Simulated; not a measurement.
# Li4Fe2Si2O8N, PBE: a self-consistent calculation at fixed positions

Program: an electronic-structure code (development build), plane waves with its own PAW datasets. The cell is a crystal's, with a point defect. It was generated, and needn't be a real material.

## Input

Lengths are in Å, energies in eV and positions fractional. Keys for the starting density, mixing and convergence are left out.

```yaml
crystal:
  lattice:
    - [6.493992, 0.057144, -0.075215]
    - [0.048713, 5.647003, 0.086946]
    - [-0.059573, 0.080784, 4.956113]
  atoms:
    - { symbol: Li, position: [0.244994, 0.332971, 0.990903] }
    - { symbol: Li, position: [0.232426, 0.639894, 0.494301] }
    - { symbol: Li, position: [0.753438, 0.319511, 0.973454] }
    - { symbol: Li, position: [0.764707, 0.675426, 0.49608] }
    - { symbol: Fe, position: [0.518198, 0.856908, 0.019134] }
    - { symbol: Fe, position: [0.978866, 0.16579, 0.473018] }
    - { symbol: Si, position: [0.001508, 0.856337, 0.02965] }
    - { symbol: Si, position: [0.49295, 0.18369, 0.53499] }
    - { symbol: O, position: [0.215902, 0.681255, 0.885698] }
    - { symbol: O, position: [0.278258, 0.331187, 0.398314] }
    - { symbol: O, position: [0.796077, 0.650896, 0.92686] }
    - { symbol: O, position: [0.680684, 0.336936, 0.373167] }
    - { symbol: O, position: [0.997329, 0.132144, 0.857641] }
    - { symbol: O, position: [0.520287, 0.906886, 0.401287] }
    - { symbol: O, position: [0.497301, 0.173369, 0.839685] }
    - { symbol: O, position: [0.979571, 0.853767, 0.326007] }
    - { symbol: "N", position: [0.482669, 0.461883, 0.326971] }
kpoints:
  mp_grid: { grid: [3, 3, 4], shift: [0.5, 0.0, 0.5] }
magnetization:
  spin_polarized: false
scf:
  occupations: { method: fermi_dirac, width: 0.0884 }
  lower_state_search: "off"
hamiltonian:
  pseudopotentials: { kind: paw }
  xc: pbe
basis:
  ecutwfc: 420
```

## Result

- Free energy: -15973.5436 eV per cell, -939.6202 eV per atom (its zero depends on the PAW datasets)
- Energy extrapolated to zero smearing: -15973.2911 eV per cell
- Valence electrons: 105
- k-points at the start of the run: 18
- Spin: not polarised

Electrons near each atom are the smooth valence density's integral over a sphere (radii in Å: Li 1.40, Fe 1.40, Si 1.40, O 0.95, N 1.02). The spheres may overlap, only waves up to 11 Å⁻¹ are summed, and the values aren't ionic charges.

| Atom | Electrons |
|---|---|
| Li 1 | 3.29 |
| Li 2 | 3.50 |
| Li 3 | 3.57 |
| Li 4 | 3.24 |
| Fe 5 | 15.56 |
| Fe 6 | 15.78 |
| Si 7 | 6.14 |
| Si 8 | 7.24 |
| O 9 | 5.64 |
| O 10 | 5.81 |
| O 11 | 5.65 |
| O 12 | 5.88 |
| O 13 | 5.75 |
| O 14 | 5.75 |
| O 15 | 5.94 |
| O 16 | 5.97 |
| N 17 | 5.14 |

Long-wave Fourier components of the smooth valence density, as its integral over the cell times exp(-iG·r), in electrons:

| h k l | d, Å | Re | Im |
|---|---|---|---|
| 1 0 0 | 6.492 | -4.48 | 3.85 |
| 0 1 0 | 5.644 | 12.7 | -4.13 |
| 0 0 1 | 4.953 | -1.51 | -7.45 |
| 1 1 0 | 4.298 | 1.87 | -7.18 |
| 1 -1 0 | 4.222 | 3.46 | 13.4 |
| 1 0 -1 | 3.984 | -16.2 | -3.05 |
| 1 0 1 | 3.893 | -11.6 | 4.32 |
| 0 1 1 | 3.783 | 2.86 | 22.3 |
| 0 1 -1 | 3.665 | 0.76 | 19.8 |
| 1 -1 -1 | 3.278 | -13.6 | 3.86 |
| 1 1 1 | 3.260 | -13.5 | -4.52 |
| 2 0 0 | 3.246 | 24.0 | 0.23 |
| 1 1 -1 | 3.233 | -14.0 | 1.18 |
| 1 -1 1 | 3.152 | -10.1 | -8.60 |

This state isn't known to be the ground state.
